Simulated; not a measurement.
# Br2O4H4Nd2, r2SCAN: a self-consistent calculation at fixed positions

Program: an electronic-structure code (development build), plane waves with its own PAW datasets. The cell is a known structure type with other elements put in, at an estimated volume. It was generated, and needn't be a real material.

## Input

Lengths are in Å, energies in eV and positions fractional. Keys for the starting density, mixing and convergence are left out.

```yaml
crystal:
  lattice:
    - [6.298912, 0.0, 0.0]
    - [0.0, 3.929596, 0.0]
    - [-2.722016, 0.0, 6.357065]
  atoms:
    - { symbol: Br, position: [0.2446, 0.75, 0.4419] }
    - { symbol: Br, position: [0.7554, 0.25, 0.5581] }
    - { symbol: O, position: [0.5653, 0.75, 0.1642] }
    - { symbol: O, position: [0.4347, 0.25, 0.8358] }
    - { symbol: H, position: [0.698, 0.75, 0.294] }
    - { symbol: H, position: [0.302, 0.25, 0.706] }
    - { symbol: Nd, position: [0.3102, 0.25, 0.1344] }
    - { symbol: Nd, position: [0.6898, 0.75, 0.8656] }
    - { symbol: O, position: [0.1044, 0.75, 0.916] }
    - { symbol: O, position: [0.8956, 0.25, 0.084] }
    - { symbol: H, position: [0.126, 0.75, 0.772] }
    - { symbol: H, position: [0.874, 0.25, 0.228] }
kpoints:
  mp_grid: { grid: [3, 5, 3], shift: [0.0, 0.0, 0.0] }
magnetization:
  spin_polarized: false
scf:
  occupations: { method: fermi_dirac }
  lower_state_search: standard
hamiltonian:
  pseudopotentials: { kind: paw }
  xc: r2scan
basis:
  ecutwfc: 500
```

## Result

- Free energy: -22623.1135 eV per cell, -1885.2595 eV per atom (its zero depends on the PAW datasets)
- Energy extrapolated to zero smearing: -22622.7077 eV per cell
- Valence electrons: 70
- k-points at the start of the run: 15
- Spin: not polarised

Electrons near each atom are the smooth valence density's integral over a sphere (radii in Å: Br 1.40, O 0.95, H 0.66, Nd 1.40). The spheres may overlap, only waves up to 11 Å⁻¹ are summed, and the values aren't ionic charges.

| Atom | Electrons |
|---|---|
| Br 1 | 6.19 |
| Br 2 | 6.19 |
| O 3 | 5.90 |
| O 4 | 5.90 |
| H 5 | 1.09 |
| H 6 | 1.09 |
| Nd 7 | 11.38 |
| Nd 8 | 11.38 |
| O 9 | 5.79 |
| O 10 | 5.79 |
| H 11 | 0.85 |
| H 12 | 0.85 |

Long-wave Fourier components of the smooth valence density, as its integral over the cell times exp(-iG·r), in electrons:

| h k l | d, Å | Re | Im |
|---|---|---|---|
| 0 0 1 | 6.357 | 19.7 | 0.00 |
| 1 0 0 | 5.790 | -8.51 | 0.00 |
| 1 0 -1 | 5.490 | 6.01 | 0.00 |
| 1 0 1 | 3.628 | -7.25 | 0.00 |
| 1 0 -2 | 3.409 | 9.20 | 0.00 |
| 0 1 1 | 3.342 | -5.09 | 0.00 |
| 0 1 -1 | 3.342 | 5.09 | 0.00 |
| 1 1 0 | 3.252 | -4.91 | 0.00 |
| 1 -1 0 | 3.252 | 4.91 | 0.00 |
| 1 1 -1 | 3.195 | -2.90 | 0.00 |
| 1 -1 -1 | 3.195 | 2.90 | 0.00 |
| 0 0 2 | 3.179 | 1.40 | 0.00 |
| 2 0 -1 | 3.142 | -1.22 | 0.00 |
| 2 0 0 | 2.895 | -6.83 | 0.00 |

This state isn't known to be the ground state.
